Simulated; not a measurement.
# MoNb, PBE: a self-consistent calculation at fixed positions

Program: an electronic-structure code (development build), plane waves with its own PAW datasets. The system is an isolated atom, molecule or cluster in a periodic box.

## Input

Lengths are in Å, energies in eV and positions fractional. Keys for the starting density, mixing and convergence are left out.

```yaml
crystal:
  lattice:
    - [12.979102, 0.0, 0.0]
    - [0.0, 14.125664, 0.0]
    - [0.0, 0.0, 11.278807]
  atoms:
    - { symbol: Mo, position: [0.405732537, 0.631994688, 0.475332859], spin: 6.0 }
    - { symbol: Nb, position: [0.594267463, 0.368005312, 0.524667141], spin: 5.0 }
kpoints:
  mp_grid: { grid: [1, 1, 1], shift: [0.0, 0.0, 0.0] }
magnetization:
  spin_polarized: true
scf:
  occupations: { method: fermi_dirac }
hamiltonian:
  pseudopotentials: { kind: paw }
  xc: pbe
basis:
  ecutwfc: 420
```

## Result

- Free energy: -9495.3820 eV per cell, -4747.6910 eV per atom (its zero depends on the PAW datasets)
- Energy extrapolated to zero smearing: -9495.2577 eV per cell
- Valence electrons: 27
- k-points at the start of the run: 1
- Spin: collinear
- Total spin moment of the cell: about 1.0 μB

Electrons near each atom are the smooth valence density's integral over a sphere (radii in Å: Mo 1.40, Nb 1.40). The spheres may overlap, only waves up to 11 Å⁻¹ are summed, and the values aren't ionic charges. The spin moments are the program's own, from other spheres that don't overlap.

| Atom | Electrons | Spin moment, μB |
|---|---|---|
| Mo 1 | 12.22 | 5.33 |
| Nb 2 | 11.07 | -4.23 |

Long-wave Fourier components of the smooth valence density, as its integral over the cell times exp(-iG·r), in electrons:

| h k l | d, Å | Re | Im |
|---|---|---|---|
| 0 1 0 | 14.126 | -17.6 | 0.77 |
| 1 0 0 | 12.979 | -21.5 | -0.58 |
| 0 0 1 | 11.279 | -25.3 | -0.16 |
| 1 1 0 | 9.557 | 24.4 | -0.25 |
| 1 -1 0 | 9.557 | 3.81 | 1.04 |
| 0 1 1 | 8.814 | 19.3 | -0.66 |
| 0 1 -1 | 8.814 | 13.7 | -0.88 |
| 1 0 1 | 8.513 | 18.1 | 0.71 |
| 1 0 -1 | 8.513 | 22.3 | 0.45 |
| 1 1 1 | 7.292 | -23.7 | 0.09 |
| 1 1 -1 | 7.292 | -22.0 | 0.40 |
| 1 -1 1 | 7.292 | 0.05 | -1.06 |
| 1 -1 -1 | 7.292 | -7.19 | -1.01 |
| 0 2 0 | 7.063 | -1.99 | -1.05 |

This state isn't known to be the ground state.
